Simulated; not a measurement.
# Mn2Bi2, PBE: a self-consistent calculation at fixed positions

Program: an electronic-structure code (development build), plane waves with its own PAW datasets. The cell is strained, with displaced atoms. It was generated, and needn't be a real material.

## Input

Lengths are in Å, energies in eV and positions fractional. Keys for the starting density, mixing and convergence are left out.

```yaml
crystal:
  lattice:
    - [4.187143, -0.015643, 0.061825]
    - [-2.107119, 3.640731, 0.038102]
    - [0.087993, 0.113421, 6.081832]
  atoms:
    - { symbol: Mn, position: [0.000454, 0.02075, 0.993906] }
    - { symbol: Mn, position: [0.991569, 0.980837, 0.503457] }
    - { symbol: Bi, position: [0.335565, 0.661998, 0.241686] }
    - { symbol: Bi, position: [0.690554, 0.356427, 0.742371] }
kpoints:
  mp_grid: { grid: [5, 5, 3], shift: [0.0, 0.5, 0.0] }
magnetization:
  spin_polarized: false
scf:
  occupations: { method: fermi_dirac }
  lower_state_search: "off"
hamiltonian:
  pseudopotentials: { kind: paw }
  xc: pbe
basis:
  ecutwfc: 420
```

## Result

- Free energy: -32587.3693 eV per cell, -8146.8423 eV per atom (its zero depends on the PAW datasets)
- Energy extrapolated to zero smearing: -32587.1708 eV per cell
- Valence electrons: 60
- k-points at the start of the run: 38
- Spin: not polarised

Electrons near each atom are the smooth valence density's integral over a sphere (radii in Å: Mn 1.40, Bi 1.40). The spheres may overlap, only waves up to 11 Å⁻¹ are summed, and the values aren't ionic charges.

| Atom | Electrons |
|---|---|
| Mn 1 | 14.25 |
| Mn 2 | 14.27 |
| Bi 3 | 12.86 |
| Bi 4 | 12.89 |

Long-wave Fourier components of the smooth valence density, as the integral over the cell of the density times exp(-iG·r), in electrons:

| h k l | d, Å | Re | Im |
|---|---|---|---|
| 0 0 1 | 6.077 | 0.05 | 0.82 |
| 1 -1 0 | 3.639 | 13.8 | 0.92 |
| 0 1 0 | 3.631 | 12.1 | 0.52 |
| 1 0 0 | 3.614 | 14.8 | 1.27 |
| 0 1 1 | 3.170 | 13.6 | -2.18 |
| 1 0 1 | 3.168 | -15.0 | 0.52 |
| 1 -1 1 | 3.131 | 14.3 | 3.13 |
| 1 -1 -1 | 3.113 | -14.3 | 2.52 |
| 0 1 -1 | 3.066 | -13.1 | -1.89 |
| 1 0 -1 | 3.047 | 14.2 | -3.12 |
| 0 0 2 | 3.038 | 4.98 | -1.27 |
| 1 0 2 | 2.378 | 22.7 | 0.82 |
| 0 1 2 | 2.375 | 24.2 | 0.52 |
| 1 -1 2 | 2.340 | 22.6 | 1.19 |

This state isn't known to be the ground state. Spin polarisation was switched off, and a magnetic state may lie much lower.
